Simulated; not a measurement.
# Cl4Bi2Cu2S2, a composed functional: a self-consistent calculation at fixed positions

Program: an electronic-structure code (development build), plane waves with its own PAW datasets. The cell is a known structure type with other elements put in, at an estimated volume. It was generated, and needn't be a real material.

## Input

Lengths are in Å, energies in eV and positions fractional. Keys for the starting density, mixing and convergence are left out.

```yaml
crystal:
  lattice:
    - [3.869491, 0.0, 0.0]
    - [1.934745, -6.680743, 0.0]
    - [0.0, 0.0, -8.598435]
  atoms:
    - { symbol: Cl, position: [0.34378, 0.31244, 0.43785] }
    - { symbol: Cl, position: [0.65622, 0.68756, 0.93785] }
    - { symbol: Cl, position: [0.65622, 0.68756, 0.56215] }
    - { symbol: Cl, position: [0.34378, 0.31244, 0.06215] }
    - { symbol: Bi, position: [0.29152, 0.41696, 0.75] }
    - { symbol: Bi, position: [0.70848, 0.58304, 0.25] }
    - { symbol: Cu, position: [0.0, 0.0, 0.5] }
    - { symbol: Cu, position: [0.0, 0.0, 0.0] }
    - { symbol: S, position: [0.91903, 0.16194, 0.75] }
    - { symbol: S, position: [0.08097, 0.83806, 0.25] }
kpoints:
  mp_grid: { grid: [3, 2, 1], shift: [0, 0, 0] }
magnetization:
  spin_polarized: false
scf:
  occupations: { method: cold, width: 0.1736 }
hamiltonian:
  pseudopotentials: { kind: paw }
  xc:
    exchange: pbe
    correlation: pbe
    exx: { coeff: 0.207, omega: 0.313 }
basis:
  ecutwfc: 420
```

## Result

The hybrid ran on the mesh above. Its free energy and density were then corrected to a 5×3×2 mesh, by adding the change that a PBE run showed between the two meshes.

- Free energy: -44178.6706 eV per cell, -4417.8671 eV per atom (its zero depends on the PAW datasets)
- Valence electrons: 108
- k-points at the start of the run: 4
- Spin: not polarised

Electrons near each atom are the smooth valence density's integral over a sphere (radii in Å: Cl 1.28, Bi 1.40, Cu 1.40, S 1.32). The spheres may overlap, only waves up to 11 Å⁻¹ are summed, and the values aren't ionic charges.

| Atom | Electrons |
|---|---|
| Cl 1 | 6.22 |
| Cl 2 | 6.22 |
| Cl 3 | 6.22 |
| Cl 4 | 6.22 |
| Bi 5 | 12.59 |
| Bi 6 | 12.59 |
| Cu 7 | 18.22 |
| Cu 8 | 18.22 |
| S 9 | 5.42 |
| S 10 | 5.42 |

Long-wave Fourier components of the smooth valence density, as its integral over the cell times exp(-iG·r), in electrons:

| h k l | d, Å | Re | Im |
|---|---|---|---|
| 0 1 0 | 6.681 | 9.65 | 0.00 |
| 0 1 1 | 5.276 | 11.5 | 0.00 |
| 0 1 -1 | 5.276 | -11.5 | 0.00 |
| 0 0 2 | 4.299 | 18.4 | 0.00 |
| 1 0 0 | 3.717 | 23.0 | 0.00 |
| 1 1 0 | 3.717 | 23.0 | 0.00 |
| 0 1 2 | 3.615 | 39.0 | 0.00 |
| 0 1 -2 | 3.615 | 39.0 | 0.00 |
| 1 0 1 | 3.412 | 8.69 | 0.00 |
| 1 0 -1 | 3.412 | -8.69 | 0.00 |
| 1 1 1 | 3.412 | -8.68 | 0.00 |
| 1 1 -1 | 3.412 | 8.68 | 0.00 |
| 0 2 0 | 3.340 | 25.0 | 0.00 |
| 0 2 1 | 3.114 | -5.07 | 0.00 |

This state isn't known to be the ground state.
